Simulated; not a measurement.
# Nb4S4C2, a composed functional: a self-consistent calculation at fixed positions

Program: an electronic-structure code (development build), plane waves with its own PAW datasets. The cell is a slab in vacuum. It was generated, and needn't be a real material.

## Input

Lengths are in Å, energies in eV and positions fractional. Keys for the starting density, mixing and convergence are left out.

```yaml
crystal:
  lattice:
    - [3.483658, 0.0, 0.0]
    - [1.736613, -2.940485, 0.0]
    - [0.0, 0.0, 29.231616]
  atoms:
    - { symbol: Nb, position: [0.081446, 0.130814, 0.263432] }
    - { symbol: Nb, position: [0.756246, 0.911604, 0.555565] }
    - { symbol: Nb, position: [0.442999, 0.458768, 0.196757] }
    - { symbol: Nb, position: [0.169206, 0.174055, 0.481363] }
    - { symbol: S, position: [0.06563, 0.111721, 0.134645] }
    - { symbol: S, position: [0.70684, 0.871194, 0.427883] }
    - { symbol: S, position: [0.717055, 0.751219, 0.028715] }
    - { symbol: S, position: [0.439753, 0.472552, 0.316996] }
    - { symbol: C, position: [0.728982, 0.816462, 0.225659] }
    - { symbol: C, position: [0.467795, 0.509829, 0.518268] }
kpoints:
  mp_grid: { grid: [6, 6, 1], shift: [0.0, 0.0, 0.0] }
magnetization:
  spin_polarized: false
scf:
  occupations: { method: fermi_dirac }
  lower_state_search: "off"
hamiltonian:
  pseudopotentials: { kind: paw }
  xc: { exchange: r2scan, correlation: pbesol }
basis:
  ecutwfc: 500
```

## Result

- Free energy: -22424.1619 eV per cell, -2242.4162 eV per atom (its zero depends on the PAW datasets)
- Energy extrapolated to zero smearing: -22424.0536 eV per cell
- Valence electrons: 84
- k-points at the start of the run: 20
- Spin: not polarised

Electrons near each atom are the smooth valence density's integral over a sphere (radii in Å: Nb 1.40, S 1.32, C 1.06). The spheres may overlap, only waves up to 11 Å⁻¹ are summed, and the values aren't ionic charges.

| Atom | Electrons |
|---|---|
| Nb 1 | 11.56 |
| Nb 2 | 11.33 |
| Nb 3 | 11.64 |
| Nb 4 | 11.56 |
| S 5 | 5.18 |
| S 6 | 5.48 |
| S 7 | 4.67 |
| S 8 | 5.41 |
| C 9 | 4.13 |
| C 10 | 3.99 |

Long-wave Fourier components of the smooth valence density, as its integral over the cell times exp(-iG·r), in electrons:

| h k l | d, Å | Re | Im |
|---|---|---|---|
| 0 0 1 | 29.232 | -23.1 | -39.1 |
| 0 0 2 | 14.616 | 4.16 | -11.7 |
| 0 0 3 | 9.744 | -25.5 | 19.3 |
| 0 0 4 | 7.308 | 28.8 | -0.62 |
| 0 0 5 | 5.846 | -1.76 | -5.20 |
| 0 0 6 | 4.872 | 1.81 | -6.53 |
| 0 0 7 | 4.176 | 3.82 | -1.53 |
| 0 0 8 | 3.654 | -4.10 | -2.93 |
| 0 0 9 | 3.248 | 5.12 | -3.35 |
| 1 0 0 | 3.000 | -1.00 | -0.04 |
| 1 1 0 | 2.995 | -1.25 | -1.70 |
| 1 0 1 | 2.984 | -7.00 | 0.58 |
| 1 0 -1 | 2.984 | 5.05 | -0.89 |
| 1 1 1 | 2.979 | 0.45 | -8.18 |

This state isn't known to be the ground state.
